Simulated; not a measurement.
# Si4Ir4Nd2C, a composed functional: a self-consistent calculation at fixed positions

Program: an electronic-structure code (development build), plane waves with its own PAW datasets. The cell is a crystal's, with a point defect. It was generated, and needn't be a real material.

## Input

Lengths are in Å, energies in eV and positions fractional. Keys for the starting density, mixing and convergence are left out.

```yaml
crystal:
  lattice:
    - [-2.082502, 2.0676, 5.128291]
    - [4.182847, -0.054137, 0.029072]
    - [-0.108274, 8.451981, -0.117068]
  atoms:
    - { symbol: Si, position: [0.75253, 0.357498, 0.320387] }
    - { symbol: Si, position: [0.741673, 0.371095, 0.812564] }
    - { symbol: Si, position: [0.220017, 0.620182, 0.221413] }
    - { symbol: Si, position: [0.261483, 0.632823, 0.714173] }
    - { symbol: Ir, position: [0.485164, 0.230896, 0.619736] }
    - { symbol: Ir, position: [0.508276, 0.228243, 0.11933] }
    - { symbol: Ir, position: [0.515698, 0.745141, 0.886075] }
    - { symbol: Ir, position: [0.514663, 0.758371, 0.382771] }
    - { symbol: Nd, position: [0.001965, 0.97152, 0.987499] }
    - { symbol: Nd, position: [0.998513, 0.986595, 0.490406] }
    - { symbol: C, position: [0.554387, 0.673345, 0.644123] }
kpoints:
  mp_grid: { grid: [4, 5, 3], shift: [0.5, 0.5, 0.0] }
magnetization:
  spin_polarized: false
scf:
  occupations: { method: cold, width: 0.013 }
  lower_state_search: "off"
hamiltonian:
  pseudopotentials: { kind: paw }
  xc: { exchange: { rpbe: 0.27, rpw86: 0.73 }, correlation: vwn5 }
total_charge: 1
basis:
  ecutwfc: 420
```

## Result

- Free energy: -66146.8863 eV per cell, -6013.3533 eV per atom (its zero depends on the PAW datasets)
- Energy extrapolated to zero smearing: -66146.8860 eV per cell
- Valence electrons: 115
- k-points at the start of the run: 30
- Spin: not polarised

Electrons near each atom are the smooth valence density's integral over a sphere (radii in Å: Si 1.40, Ir 1.40, Nd 1.40, C 1.06). The spheres may overlap, only waves up to 11 Å⁻¹ are summed, and the values aren't ionic charges.

| Atom | Electrons |
|---|---|
| Si 1 | 3.85 |
| Si 2 | 3.79 |
| Si 3 | 3.60 |
| Si 4 | 4.82 |
| Ir 5 | 16.65 |
| Ir 6 | 15.97 |
| Ir 7 | 16.33 |
| Ir 8 | 16.09 |
| Nd 9 | 11.50 |
| Nd 10 | 11.60 |
| C 11 | 4.74 |

Long-wave Fourier components of the smooth valence density, as its integral over the cell times exp(-iG·r), in electrons:

| h k l | d, Å | Re | Im |
|---|---|---|---|
| 0 0 1 | 7.897 | -2.34 | 2.91 |
| 1 0 1 | 5.270 | 2.16 | -2.25 |
| 1 0 0 | 5.170 | -38.0 | 3.28 |
| 0 0 2 | 3.948 | 15.0 | 0.84 |
| 0 1 0 | 3.895 | 14.0 | 5.02 |
| 1 0 2 | 3.873 | 6.84 | 6.11 |
| 1 -1 0 | 3.859 | 12.9 | -0.23 |
| 1 0 -1 | 3.756 | 1.05 | 2.90 |
| 1 -1 1 | 3.708 | -3.01 | 2.08 |
| 0 1 1 | 3.652 | -1.92 | -2.32 |
| 0 1 -1 | 3.353 | 2.01 | 0.95 |
| 1 -1 -1 | 3.267 | -0.77 | -5.60 |
| 1 -1 2 | 3.010 | -20.9 | 1.68 |
| 0 1 2 | 2.934 | -20.1 | 1.79 |

This state isn't known to be the ground state.
